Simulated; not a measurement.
# PbNiSe6, PBE0: a self-consistent calculation at fixed positions

Program: an electronic-structure code (development build), plane waves with its own PAW datasets. The cell is a known structure type with other elements put in, then strained and with its atoms displaced. It was generated, and needn't be a real material.

## Input

Lengths are in Å, energies in eV and positions fractional. Keys for the starting density, mixing and convergence are left out.

```yaml
crystal:
  lattice:
    - [3.181166, 5.440679, -0.125122]
    - [-3.384283, 5.557948, 0.047175]
    - [-0.086624, -3.706514, 5.580892]
  atoms:
    - { symbol: Pb, position: [0.432614, 0.459156, 0.464972] }
    - { symbol: Ni, position: [0.986492, 0.035546, 0.957919] }
    - { symbol: Se, position: [0.244126, 0.543227, 0.714637] }
    - { symbol: Se, position: [0.914166, 0.269258, 0.797227] }
    - { symbol: Se, position: [0.563276, 0.924944, 0.739199] }
    - { symbol: Se, position: [0.726505, 0.376635, 0.208781] }
    - { symbol: Se, position: [0.075999, 0.72838, 0.208602] }
    - { symbol: Se, position: [0.401171, 0.112899, 0.290076] }
kpoints:
  mp_grid: { grid: [2, 2, 2], shift: [0, 0, 0] }
magnetization:
  spin_polarized: false
scf:
  occupations: { method: methfessel_paxton, width: 0.0326 }
hamiltonian:
  pseudopotentials: { kind: paw }
  xc: pbe0
basis:
  ecutwfc: 420
```

## Result

The hybrid ran on the mesh above. Its free energy and density were then corrected to a 4×4×3 mesh, by adding the change that a PBE run showed between the two meshes.

- Free energy: -50557.5143 eV per cell, -6319.6893 eV per atom (its zero depends on the PAW datasets)
- Valence electrons: 128
- k-points at the start of the run: 8
- Spin: not polarised

Electrons near each atom are the smooth valence density's integral over a sphere (radii in Å: Pb 1.40, Ni 1.38, Se 1.40). The spheres may overlap, only waves up to 11 Å⁻¹ are summed, and the values aren't ionic charges.

| Atom | Electrons |
|---|---|
| Pb 1 | 12.83 |
| Ni 2 | 17.85 |
| Se 3 | 15.04 |
| Se 4 | 15.09 |
| Se 5 | 14.65 |
| Se 6 | 14.68 |
| Se 7 | 14.82 |
| Se 8 | 15.45 |

Long-wave Fourier components of the smooth valence density, as its integral over the cell times exp(-iG·r), in electrons:

| h k l | d, Å | Re | Im |
|---|---|---|---|
| 0 0 1 | 5.548 | 8.58 | 2.17 |
| 0 1 0 | 5.479 | 1.17 | -15.2 |
| 1 1 -1 | 5.244 | 8.73 | -9.88 |
| 1 0 0 | 5.174 | 4.74 | -5.22 |
| 1 0 -1 | 4.731 | 34.3 | 7.56 |
| 0 1 -1 | 4.632 | 21.8 | -7.80 |
| 1 1 0 | 4.553 | 20.4 | 9.81 |
| 0 1 1 | 3.430 | 17.0 | 1.77 |
| 1 1 -2 | 3.343 | 10.8 | -2.78 |
| 1 -1 0 | 3.277 | -12.3 | 4.62 |
| 1 2 -1 | 3.250 | -15.1 | -7.07 |
| 1 0 1 | 3.244 | 28.0 | 16.8 |
| 2 1 -1 | 3.149 | -15.3 | -3.92 |
| 1 0 -2 | 2.924 | 8.73 | -2.26 |

This state isn't known to be the ground state.
